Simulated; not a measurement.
# O, PBE: a self-consistent calculation at fixed positions

Program: an electronic-structure code (development build), plane waves with its own PAW datasets. The system is an isolated atom, molecule or cluster in a periodic box.

## Input

Lengths are in Å, energies in eV and positions fractional. Keys for the starting density, mixing and convergence are left out.

```yaml
crystal:
  lattice:
    - [6.253155, 0.0, 0.0]
    - [0.0, 5.324863, 0.0]
    - [0.0, 0.0, 8.285506]
  atoms:
    - { symbol: O, position: [0.551069, 0.071172, 0.733803] }
kpoints:
  mp_grid: { grid: [1, 1, 1], shift: [0.0, 0.0, 0.0] }
magnetization:
  spin_polarized: false
scf:
  occupations: { method: fermi_dirac }
  lower_state_search: "off"
hamiltonian:
  pseudopotentials: { kind: paw }
  xc: pbe
basis:
  ecutwfc: 420
```

## Result

- Free energy: -560.3246 eV per cell, -560.3246 eV per atom (its zero depends on the PAW datasets)
- Energy extrapolated to zero smearing: -560.1336 eV per cell
- Valence electrons: 6
- k-points at the start of the run: 1
- Spin: not polarised

Electrons near each atom are the smooth valence density's integral over a sphere (radii in Å: O 0.95). The spheres may overlap, only waves up to 11 Å⁻¹ are summed, and the values aren't ionic charges.

| Atom | Electrons |
|---|---|
| O 1 | 5.00 |

Long-wave Fourier components of the smooth valence density, as its integral over the cell times exp(-iG·r), in electrons:

| h k l | d, Å | Re | Im |
|---|---|---|---|
| 0 0 1 | 8.286 | -0.58 | 5.67 |
| 1 0 0 | 6.253 | -5.21 | 1.73 |
| 0 1 0 | 5.325 | 4.79 | -2.30 |
| 1 0 1 | 4.991 | -1.13 | -5.10 |
| 1 0 -1 | 4.991 | 2.14 | 4.76 |
| 0 1 1 | 4.479 | 1.71 | 4.76 |
| 0 1 -1 | 4.479 | -2.64 | -4.32 |
| 0 0 2 | 4.143 | -4.81 | -0.99 |
| 1 1 0 | 4.054 | -3.51 | 3.39 |
| 1 -1 0 | 4.054 | -4.84 | -0.61 |
| 1 1 1 | 3.642 | -2.88 | -3.66 |
| 1 1 -1 | 3.642 | 3.56 | 3.00 |
| 1 -1 1 | 3.642 | 1.05 | -4.54 |
| 1 -1 -1 | 3.642 | -0.11 | 4.66 |

This state isn't known to be the ground state.
